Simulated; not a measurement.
# Rh, r2SCAN: a self-consistent calculation at fixed positions

Program: an electronic-structure code (development build), plane waves with its own PAW datasets. The cell is a known structure type with other elements put in, then strained and with its atoms displaced. It was generated, and needn't be a real material.

## Input

Lengths are in Å, energies in eV and positions fractional. Keys for the starting density, mixing and convergence are left out.

```yaml
crystal:
  lattice:
    - [0.019499, 1.811547, 1.824659]
    - [1.832168, 0.015377, 1.82878]
    - [1.833986, 1.817486, 0.013559]
  atoms:
    - { symbol: Rh, position: [0.226541, 0.929221, 0.951334] }
kpoints:
  mp_grid: { grid: [8, 8, 8], shift: [0.5, 0.5, 0.0] }
magnetization:
  spin_polarized: false
scf:
  occupations: { method: fermi_dirac, width: 0.0102 }
  lower_state_search: "off"
hamiltonian:
  pseudopotentials: { kind: paw }
  xc: r2scan
basis:
  ecutwfc: 500
```

## Result

- Free energy: -6415.0325 eV per cell, -6415.0325 eV per atom (its zero depends on the PAW datasets)
- Energy extrapolated to zero smearing: -6415.0323 eV per cell
- Valence electrons: 17
- k-points at the start of the run: 256
- Spin: not polarised

Electrons near each atom are the smooth valence density's integral over a sphere (radii in Å: Rh 1.40). The spheres may overlap, only waves up to 11 Å⁻¹ are summed, and the values aren't ionic charges.

| Atom | Electrons |
|---|---|
| Rh 1 | 16.93 |

Long-wave Fourier components of the smooth valence density, as its integral over the cell times exp(-iG·r), in electrons:

| h k l | d, Å | Re | Im |
|---|---|---|---|
| 1 1 1 | 2.116 | 5.65 | -4.50 |
| 0 0 1 | 2.095 | 6.79 | 2.14 |
| 0 1 0 | 2.092 | 6.41 | 3.06 |
| 1 0 0 | 2.086 | 1.04 | -7.00 |
| 0 1 1 | 1.823 | 4.17 | 3.89 |
| 1 1 0 | 1.820 | 3.16 | -4.70 |
| 1 0 1 | 1.807 | 2.46 | -5.05 |
| 1 2 1 | 1.294 | 2.40 | -0.56 |
| 1 1 2 | 1.291 | 2.27 | -0.87 |
| 2 1 1 | 1.286 | -1.21 | -2.09 |
| 1 0 -1 | 1.282 | -0.38 | -2.36 |
| 0 1 -1 | 1.279 | 2.35 | 0.33 |
| 1 -1 0 | 1.276 | -0.69 | -2.24 |
| 1 2 2 | 1.105 | 1.32 | 0.10 |

This state isn't known to be the ground state.
